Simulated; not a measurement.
# La2Fe2O6, PBE +U: a self-consistent calculation at fixed positions

Program: an electronic-structure code (development build), plane waves with its own PAW datasets. The cell is strained, with displaced atoms. It was generated, and needn't be a real material.

## Input

Lengths are in Å, energies in eV and positions fractional. Keys for the starting density, mixing and convergence are left out.

```yaml
crystal:
  lattice:
    - [3.083006, 1.614467, 4.934546]
    - [-2.586129, 1.588293, 4.637269]
    - [0.225772, -3.262945, 4.807349]
  atoms:
    - { symbol: La, position: [0.252498, 0.243538, 0.251928] }
    - { symbol: La, position: [0.729852, 0.7497, 0.759426] }
    - { symbol: Fe, position: [0.99202, 0.994396, 0.013511] }
    - { symbol: Fe, position: [0.507029, 0.49004, 0.497185] }
    - { symbol: O, position: [0.302521, 0.194155, 0.749058] }
    - { symbol: O, position: [0.742965, 0.312145, 0.185486] }
    - { symbol: O, position: [0.178454, 0.763649, 0.307687] }
    - { symbol: O, position: [0.708629, 0.81146, 0.257201] }
    - { symbol: O, position: [0.224317, 0.696223, 0.827742] }
    - { symbol: O, position: [0.809752, 0.242949, 0.709571] }
kpoints:
  mp_grid: { grid: [4, 4, 4], shift: [0.0, 0.0, 0.0] }
magnetization:
  spin_polarized: false
scf:
  occupations: { method: fermi_dirac }
  lower_state_search: "off"
hamiltonian:
  pseudopotentials: { kind: paw }
  xc: pbe
  hubbard:
    projectors: all-electron-ortho-atomic
    sites: [{ species: Fe, l: d, u_eff: 1.31 }]
basis:
  ecutwfc: 420
```

## Result

- Free energy: -24869.8027 eV per cell, -2486.9803 eV per atom (its zero depends on the PAW datasets)
- Energy extrapolated to zero smearing: -24869.6303 eV per cell
- Valence electrons: 90
- k-points at the start of the run: 36
- Spin: not polarised

Electrons near each atom are the smooth valence density's integral over a sphere (radii in Å: La 1.40, Fe 1.40, O 0.95). The spheres may overlap, only waves up to 11 Å⁻¹ are summed, and the values aren't ionic charges.

| Atom | Electrons |
|---|---|
| La 1 | 8.07 |
| La 2 | 8.10 |
| Fe 3 | 16.32 |
| Fe 4 | 15.72 |
| O 5 | 5.61 |
| O 6 | 5.65 |
| O 7 | 5.58 |
| O 8 | 5.62 |
| O 9 | 5.62 |
| O 10 | 5.58 |

Eigenvalues of the Hubbard occupation matrices (for one spin):

- Fe 3 3d: 0.32 0.35 0.76 0.86 0.89
- Fe 4 3d: 0.26 0.30 0.81 0.91 0.93

Long-wave Fourier components of the smooth valence density, as its integral over the cell times exp(-iG·r), in electrons:

| h k l | d, Å | Re | Im |
|---|---|---|---|
| 1 1 1 | 4.774 | 2.15 | -0.56 |
| 1 0 0 | 4.765 | 0.83 | 1.56 |
| 0 0 1 | 4.619 | 1.33 | -1.37 |
| 0 1 0 | 4.480 | 1.00 | -0.33 |
| 1 0 1 | 4.209 | 23.2 | -0.84 |
| 1 1 0 | 4.006 | 22.8 | 1.86 |
| 0 1 1 | 3.896 | 22.8 | 0.18 |
| 2 1 1 | 3.015 | 22.7 | 3.47 |
| 1 1 2 | 2.896 | 22.1 | -0.26 |
| 1 0 -1 | 2.824 | 19.6 | 1.07 |
| 1 -1 0 | 2.823 | 19.9 | -2.41 |
| 0 1 -1 | 2.800 | 18.1 | 2.00 |
| 1 2 1 | 2.763 | 21.3 | 2.01 |
| 2 1 2 | 2.575 | 0.20 | 0.06 |

This state isn't known to be the ground state.
